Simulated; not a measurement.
# Na2B2F8, PBE: a self-consistent calculation at fixed positions

Program: an electronic-structure code (development build), plane waves with its own PAW datasets. The cell is strained, with displaced atoms. It was generated, and needn't be a real material.

## Input

Lengths are in Å, energies in eV and positions fractional. Keys for the starting density, mixing and convergence are left out.

```yaml
crystal:
  lattice:
    - [3.171316, 3.111773, -0.001715]
    - [3.239389, -3.186095, -0.009343]
    - [0.010985, -0.008273, -6.597399]
  atoms:
    - { symbol: Na, position: [0.665828, 0.331177, 0.750553] }
    - { symbol: Na, position: [0.327559, 0.680475, 0.24522] }
    - { symbol: B, position: [0.17275, 0.87719, 0.757148] }
    - { symbol: B, position: [0.830917, 0.185332, 0.244408] }
    - { symbol: F, position: [0.306937, 0.710905, 0.907812] }
    - { symbol: F, position: [0.694858, 0.290239, 0.412099] }
    - { symbol: F, position: [0.679892, 0.319443, 0.067163] }
    - { symbol: F, position: [0.29371, 0.7419, 0.594375] }
    - { symbol: F, position: [0.199728, 0.113401, 0.75299] }
    - { symbol: F, position: [0.813448, 0.84084, 0.24522] }
    - { symbol: F, position: [0.088496, 0.148537, 0.254953] }
    - { symbol: F, position: [0.853812, 0.812818, 0.740674] }
kpoints:
  mp_grid: { grid: [4, 4, 3], shift: [0.5, 0.0, 0.5] }
magnetization:
  spin_polarized: false
scf:
  occupations: { method: fermi_dirac }
  lower_state_search: "off"
hamiltonian:
  pseudopotentials: { kind: paw }
  xc: pbe
basis:
  ecutwfc: 420
```

## Result

- Free energy: -9758.4017 eV per cell, -813.2001 eV per atom (its zero depends on the PAW datasets)
- Energy extrapolated to zero smearing: -9758.4017 eV per cell
- Valence electrons: 80
- k-points at the start of the run: 24
- Spin: not polarised

Electrons near each atom are the smooth valence density's integral over a sphere (radii in Å: Na 1.40, B 1.15, F 0.96). The spheres may overlap, only waves up to 11 Å⁻¹ are summed, and the values aren't ionic charges.

| Atom | Electrons |
|---|---|
| Na 1 | 8.41 |
| Na 2 | 8.35 |
| B 3 | 8.55 |
| B 4 | 7.12 |
| F 5 | 6.89 |
| F 6 | 6.89 |
| F 7 | 6.81 |
| F 8 | 6.92 |
| F 9 | 7.14 |
| F 10 | 6.81 |
| F 11 | 7.07 |
| F 12 | 6.84 |

Long-wave Fourier components of the smooth valence density, as its integral over the cell times exp(-iG·r), in electrons:

| h k l | d, Å | Re | Im |
|---|---|---|---|
| 0 0 1 | 6.597 | 0.64 | 1.17 |
| 0 1 0 | 4.543 | 3.38 | 2.73 |
| 1 0 0 | 4.442 | -0.86 | 1.12 |
| 0 1 1 | 3.749 | -4.97 | 0.83 |
| 0 1 -1 | 3.735 | 0.70 | -0.94 |
| 1 0 1 | 3.686 | 3.50 | -2.18 |
| 1 0 -1 | 3.684 | -6.18 | 2.07 |
| 0 0 2 | 3.299 | -28.3 | -0.02 |
| 1 1 0 | 3.205 | 30.7 | -3.28 |
| 1 -1 0 | 3.148 | -5.72 | -4.42 |
| 1 1 1 | 2.886 | 1.18 | -1.30 |
| 1 1 -1 | 2.879 | 0.34 | 1.28 |
| 1 -1 -1 | 2.844 | -13.0 | 1.18 |
| 1 -1 1 | 2.839 | 14.5 | -1.07 |

This state isn't known to be the ground state.
